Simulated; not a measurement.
# PrBa2Si2, a composed functional: a self-consistent calculation at fixed positions

Program: an electronic-structure code (development build), plane waves with its own PAW datasets. The cell is a known structure type with other elements put in, at an estimated volume. It was generated, and needn't be a real material.

## Input

Lengths are in Å, energies in eV and positions fractional. Keys for the starting density, mixing and convergence are left out.

```yaml
crystal:
  lattice:
    - [0.0, 4.653908, 0.0]
    - [4.653908, 0.0, 0.0]
    - [2.326954, 2.326954, -5.868209]
  atoms:
    - { symbol: Pr, position: [0.0, 0.0, 0.0] }
    - { symbol: Ba, position: [0.75, 0.25, 0.5] }
    - { symbol: Ba, position: [0.25, 0.75, 0.5] }
    - { symbol: Si, position: [0.378, 0.378, 0.244] }
    - { symbol: Si, position: [0.622, 0.622, 0.756] }
kpoints:
  mp_grid: { grid: [4, 4, 3], shift: [0.0, 0.0, 0.0] }
magnetization:
  spin_polarized: false
scf:
  occupations: { method: fermi_dirac, width: 0.0145 }
  lower_state_search: "off"
hamiltonian:
  pseudopotentials: { kind: paw }
  xc: { exchange: pbe, correlation: lyp }
basis:
  ecutwfc: 420
```

## Result

- Free energy: -20085.0081 eV per cell, -4017.0016 eV per atom (its zero depends on the PAW datasets)
- Energy extrapolated to zero smearing: -20084.9939 eV per cell
- Valence electrons: 41
- k-points at the start of the run: 17
- Spin: not polarised

Electrons near each atom are the smooth valence density's integral over a sphere (radii in Å: Pr 1.40, Ba 1.40, Si 1.40). The spheres may overlap, only waves up to 11 Å⁻¹ are summed, and the values aren't ionic charges.

| Atom | Electrons |
|---|---|
| Pr 1 | 10.40 |
| Ba 2 | 7.78 |
| Ba 3 | 7.78 |
| Si 4 | 3.46 |
| Si 5 | 3.46 |

Long-wave Fourier components of the smooth valence density, as its integral over the cell times exp(-iG·r), in electrons:

| h k l | d, Å | Re | Im |
|---|---|---|---|
| 0 0 1 | 5.868 | -4.39 | 0.00 |
| 0 1 0 | 4.326 | 4.95 | 0.00 |
| 0 1 1 | 4.326 | 4.96 | 0.00 |
| 1 0 0 | 4.326 | 4.95 | 0.00 |
| 1 0 1 | 4.326 | 4.96 | 0.00 |
| 1 1 1 | 3.291 | 1.12 | 0.00 |
| 1 -1 0 | 3.291 | 1.15 | 0.00 |
| 0 1 2 | 2.995 | 7.24 | 0.00 |
| 0 1 -1 | 2.995 | 7.23 | 0.00 |
| 1 0 2 | 2.995 | 7.24 | 0.00 |
| 1 0 -1 | 2.995 | 7.23 | 0.00 |
| 0 0 2 | 2.934 | 9.79 | 0.00 |
| 1 1 0 | 2.870 | 11.5 | 0.00 |
| 1 1 2 | 2.870 | 11.5 | 0.00 |

This state isn't known to be the ground state.
